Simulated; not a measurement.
# BaTiO3, a composed functional: a self-consistent calculation at fixed positions

Program: an electronic-structure code (development build), plane waves with its own PAW datasets. The cell is strained, with displaced atoms. It was generated, and needn't be a real material.

## Input

Lengths are in Å, energies in eV and positions fractional. Keys for the starting density, mixing and convergence are left out.

```yaml
crystal:
  lattice:
    - [4.079017, -0.023957, 0.009936]
    - [-0.013638, 4.063245, 0.017057]
    - [0.020194, 0.02723, 4.018558]
  atoms:
    - { symbol: Ba, position: [0.010357, 0.024878, 0.00764] }
    - { symbol: Ti, position: [0.488249, 0.454874, 0.486274], spin: 1.0 }
    - { symbol: O, position: [0.510727, 0.479123, 0.990001] }
    - { symbol: O, position: [0.030923, 0.513857, 0.529806] }
    - { symbol: O, position: [0.528984, 0.01006, 0.553165] }
kpoints:
  mp_grid: { grid: [3, 3, 3], shift: [0, 0, 0] }
magnetization:
  spin_polarized: true
scf:
  occupations: { method: fermi_dirac }
hamiltonian:
  pseudopotentials: { kind: paw }
  xc: { preset: r2scan0, exx: 0.069 }
basis:
  ecutwfc: 500
```

## Result

The hybrid ran on the mesh above. Its free energy and density were then corrected to a 5×5×5 mesh, by adding the change that an r2SCAN run showed between the two meshes.

- Free energy: -10182.6596 eV per cell, -2036.5319 eV per atom (its zero depends on the PAW datasets)
- Valence electrons: 40
- k-points at the start of the run: 14
- Spin: collinear, with every site's spin moment under 0.01 μB

Electrons near each atom are the smooth valence density's integral over a sphere (radii in Å: Ba 1.40, Ti 1.40, O 0.95). The spheres may overlap, only waves up to 11 Å⁻¹ are summed, and the values aren't ionic charges.

| Atom | Electrons |
|---|---|
| Ba 1 | 7.42 |
| Ti 2 | 11.71 |
| O 3 | 5.73 |
| O 4 | 5.73 |
| O 5 | 5.74 |

Long-wave Fourier components of the smooth valence density, as its integral over the cell times exp(-iG·r), in electrons:

| h k l | d, Å | Re | Im |
|---|---|---|---|
| 1 0 0 | 4.079 | -8.53 | -0.73 |
| 0 1 0 | 4.063 | -8.22 | -3.84 |
| 0 0 1 | 4.018 | -8.11 | 2.03 |
| 1 -1 0 | 2.892 | 5.44 | -1.03 |
| 1 0 1 | 2.873 | 5.22 | 0.26 |
| 0 1 1 | 2.873 | 5.33 | 1.55 |
| 1 1 0 | 2.865 | 5.38 | 4.37 |
| 1 0 -1 | 2.852 | 5.50 | 1.16 |
| 0 1 -1 | 2.841 | 5.48 | 0.00 |
| 1 -1 -1 | 2.350 | 7.33 | 2.07 |
| 1 1 1 | 2.347 | 6.74 | -6.27 |
| 1 -1 1 | 2.345 | 6.78 | -2.42 |
| 1 1 -1 | 2.319 | 7.29 | -1.89 |
| 2 0 0 | 2.039 | 14.8 | -2.17 |

This state isn't known to be the ground state. A hybrid can settle in a wrong state on a partly filled d or f shell, so these values are doubtful.
